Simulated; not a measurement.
# Cl6Lu2, r2SCAN with spin-orbit coupling: a self-consistent calculation at fixed positions

Program: an electronic-structure code (development build), plane waves with its own PAW datasets. The cell is a known structure type with other elements put in, then strained and with its atoms displaced. It was generated, and needn't be a real material.

## Input

Lengths are in Å, energies in eV and positions fractional. Keys for the starting density, mixing and convergence are left out.

```yaml
crystal:
  lattice:
    - [6.524112, 0.108723, 0.083642]
    - [-3.167899, 5.451295, -0.091668]
    - [-3.15291, 1.727347, 6.087817]
  atoms:
    - { symbol: Cl, position: [0.06991, 0.582732, 0.25158] }
    - { symbol: Cl, position: [0.419269, 0.238824, 0.248289] }
    - { symbol: Cl, position: [0.7578, 0.928459, 0.238454] }
    - { symbol: Cl, position: [0.923111, 0.416222, 0.751268] }
    - { symbol: Cl, position: [0.583886, 0.756308, 0.755729] }
    - { symbol: Cl, position: [0.24699, 0.073054, 0.75357] }
    - { symbol: Lu, position: [0.161781, 0.835005, 0.502112] }
    - { symbol: Lu, position: [0.833822, 0.17498, 0.501415] }
kpoints:
  mp_grid: { grid: [4, 4, 3], shift: [0.0, 0.5, 0.0] }
magnetization:
  noncollinear: true
  spin_orbit: true
scf:
  occupations: { method: fermi_dirac }
hamiltonian:
  pseudopotentials: { kind: paw_fr }
  xc: r2scan
basis:
  ecutwfc: 500
```

## Result

- Free energy: -35956.8012 eV per cell, -4494.6002 eV per atom (its zero depends on the PAW datasets)
- Energy extrapolated to zero smearing: -35956.8012 eV per cell
- Valence electrons: 92
- k-points at the start of the run: 24
- Spin: spinor wavefunctions, with every site's spin moment under 0.01 μB

Electrons near each atom are the smooth valence density's integral over a sphere (radii in Å: Cl 1.28, Lu 1.40). The spheres may overlap, only waves up to 11 Å⁻¹ are summed, and the values aren't ionic charges.

| Atom | Electrons |
|---|---|
| Cl 1 | 6.28 |
| Cl 2 | 6.25 |
| Cl 3 | 6.24 |
| Cl 4 | 6.28 |
| Cl 5 | 6.23 |
| Cl 6 | 6.26 |
| Lu 7 | 22.81 |
| Lu 8 | 22.79 |

Long-wave Fourier components of the smooth valence density, as the integral over the cell of the density times exp(-iG·r), in electrons:

| h k l | d, Å | Re | Im |
|---|---|---|---|
| 0 0 1 | 6.144 | -43.5 | 0.49 |
| 1 0 0 | 5.462 | 22.8 | 0.64 |
| 0 1 0 | 5.300 | 21.6 | -0.69 |
| 1 -1 -1 | 5.249 | 22.6 | 1.44 |
| 1 0 -1 | 4.816 | -22.3 | 0.08 |
| 1 -1 0 | 4.807 | -21.8 | -1.31 |
| 0 1 1 | 4.687 | -20.1 | 0.90 |
| 1 0 1 | 3.605 | -18.9 | 0.08 |
| 0 1 -1 | 3.565 | -16.9 | 0.65 |
| 1 -1 -2 | 3.486 | -18.0 | -0.67 |
| 2 -1 -1 | 3.260 | 24.0 | 2.70 |
| 1 1 0 | 3.245 | 24.0 | -0.71 |
| 1 -2 -1 | 3.151 | 24.0 | 3.21 |
| 1 -1 1 | 3.112 | 17.4 | 0.96 |

This state isn't known to be the ground state.
